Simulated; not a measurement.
# Hf, LC-ωPBE: a self-consistent calculation at fixed positions

Program: an electronic-structure code (development build), plane waves with its own PAW datasets. The system is an isolated atom, molecule or cluster in a periodic box.

## Input

Lengths are in Å, energies in eV and positions fractional. Keys for the starting density, mixing and convergence are left out.

```yaml
crystal:
  lattice:
    - [10.731408, 0.0, 0.0]
    - [0.0, 10.731408, 0.0]
    - [0.0, 0.0, 10.731408]
  atoms:
    - { symbol: Hf, position: [0.5, 0.5, 0.5], spin: 2.0 }
kpoints:
  mp_grid: { grid: [1, 1, 1], shift: [0, 0, 0] }
magnetization:
  spin_polarized: true
scf:
  occupations: { method: fermi_dirac }
hamiltonian:
  pseudopotentials: { kind: paw }
  xc: lc_wpbe
basis:
  ecutwfc: 420
```

## Result

- Free energy: -15706.1108 eV per cell, -15706.1108 eV per atom (its zero depends on the PAW datasets)
- Energy extrapolated to zero smearing: -15706.1108 eV per cell
- Valence electrons: 26
- k-points at the start of the run: 1
- Spin: collinear
- Total spin moment of the cell: about 2.0 μB

Electrons near each atom are the smooth valence density's integral over a sphere (radii in Å: Hf 1.40). The spheres may overlap, only waves up to 11 Å⁻¹ are summed, and the values aren't ionic charges. The spin moments are the program's own, from other spheres that don't overlap.

| Atom | Electrons | Spin moment, μB |
|---|---|---|
| Hf 1 | 23.72 | 2.00 |

Long-wave Fourier components of the smooth valence density, as its integral over the cell times exp(-iG·r), in electrons:

| h k l | d, Å | Re | Im |
|---|---|---|---|
| 0 0 1 | 10.731 | -24.9 | 0.00 |
| 0 1 0 | 10.731 | -24.9 | 0.00 |
| 1 0 0 | 10.731 | -24.9 | 0.00 |
| 0 1 1 | 7.588 | 24.0 | 0.00 |
| 0 1 -1 | 7.588 | 24.0 | 0.00 |
| 1 0 1 | 7.588 | 24.0 | 0.00 |
| 1 0 -1 | 7.588 | 24.0 | 0.00 |
| 1 1 0 | 7.588 | 24.0 | 0.00 |
| 1 -1 0 | 7.588 | 24.0 | 0.00 |
| 1 1 1 | 6.196 | -23.1 | 0.00 |
| 1 1 -1 | 6.196 | -23.1 | 0.00 |
| 1 -1 1 | 6.196 | -23.1 | 0.00 |
| 1 -1 -1 | 6.196 | -23.1 | 0.00 |
| 0 0 2 | 5.366 | 22.4 | 0.00 |

This state isn't known to be the ground state.
